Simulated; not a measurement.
# B8Li4Ca4, a composed functional: a self-consistent calculation at fixed positions

Program: an electronic-structure code (development build), plane waves with its own PAW datasets. The cell is a known structure type with other elements put in, at an estimated volume. It was generated, and needn't be a real material.

## Input

Lengths are in Å, energies in eV and positions fractional. Keys for the starting density, mixing and convergence are left out.

```yaml
crystal:
  lattice:
    - [7.152462, 0.0, 0.0]
    - [0.0, 3.405934, 0.0]
    - [0.0, 0.0, 9.581431]
  atoms:
    - { symbol: B, position: [0.23, 0.25, 0.431] }
    - { symbol: B, position: [0.27, 0.75, 0.931] }
    - { symbol: B, position: [0.73, 0.25, 0.069] }
    - { symbol: B, position: [0.77, 0.75, 0.569] }
    - { symbol: Li, position: [0.998, 0.25, 0.613] }
    - { symbol: Li, position: [0.502, 0.75, 0.113] }
    - { symbol: Li, position: [0.498, 0.25, 0.887] }
    - { symbol: Li, position: [0.002, 0.75, 0.387] }
    - { symbol: B, position: [0.664, 0.25, 0.674] }
    - { symbol: B, position: [0.836, 0.75, 0.174] }
    - { symbol: B, position: [0.164, 0.25, 0.826] }
    - { symbol: B, position: [0.336, 0.75, 0.326] }
    - { symbol: Ca, position: [0.135, 0.25, 0.136] }
    - { symbol: Ca, position: [0.365, 0.75, 0.636] }
    - { symbol: Ca, position: [0.635, 0.25, 0.364] }
    - { symbol: Ca, position: [0.865, 0.75, 0.864] }
kpoints:
  mp_grid: { grid: [3, 5, 2], shift: [0.0, 0.5, 0.5] }
magnetization:
  spin_polarized: false
scf:
  occupations: { method: fermi_dirac }
  lower_state_search: "off"
hamiltonian:
  pseudopotentials: { kind: paw }
  xc:
    exchange: { pbe: { weight: 1.0, kappa: 1.235, mu: 0.1424 } }
    correlation: lda
basis:
  ecutwfc: 420
```

## Result

- Free energy: -9349.5535 eV per cell, -584.3471 eV per atom (its zero depends on the PAW datasets)
- Energy extrapolated to zero smearing: -9349.3887 eV per cell
- Valence electrons: 76
- k-points at the start of the run: 6
- Spin: not polarised

Electrons near each atom are the smooth valence density's integral over a sphere (radii in Å: B 1.15, Li 1.40, Ca 1.40). The spheres may overlap, only waves up to 11 Å⁻¹ are summed, and the values aren't ionic charges.

| Atom | Electrons |
|---|---|
| B 1 | 2.48 |
| B 2 | 2.48 |
| B 3 | 2.48 |
| B 4 | 2.48 |
| Li 5 | 2.97 |
| Li 6 | 2.97 |
| Li 7 | 2.97 |
| Li 8 | 2.97 |
| B 9 | 2.49 |
| B 10 | 2.49 |
| B 11 | 2.49 |
| B 12 | 2.49 |
| Ca 13 | 8.54 |
| Ca 14 | 8.54 |
| Ca 15 | 8.54 |
| Ca 16 | 8.54 |

Long-wave Fourier components of the smooth valence density, as its integral over the cell times exp(-iG·r), in electrons:

| h k l | d, Å | Re | Im |
|---|---|---|---|
| 1 0 1 | 5.732 | 7.81 | 0.00 |
| 1 0 -1 | 5.732 | 7.81 | 0.00 |
| 0 0 2 | 4.791 | -2.12 | 0.00 |
| 1 0 2 | 3.980 | -8.84 | 0.00 |
| 1 0 -2 | 3.980 | 8.84 | 0.00 |
| 2 0 0 | 3.576 | -5.17 | 0.00 |
| 2 0 1 | 3.350 | -14.0 | 0.00 |
| 2 0 -1 | 3.350 | 14.0 | 0.00 |
| 0 1 1 | 3.209 | -9.84 | 0.00 |
| 0 1 -1 | 3.209 | 9.84 | 0.00 |
| 1 1 1 | 2.928 | -8.21 | 0.00 |
| 1 1 -1 | 2.928 | -8.21 | 0.00 |
| 1 -1 1 | 2.928 | 8.21 | 0.00 |
| 1 -1 -1 | 2.928 | 8.21 | 0.00 |

This state isn't known to be the ground state.
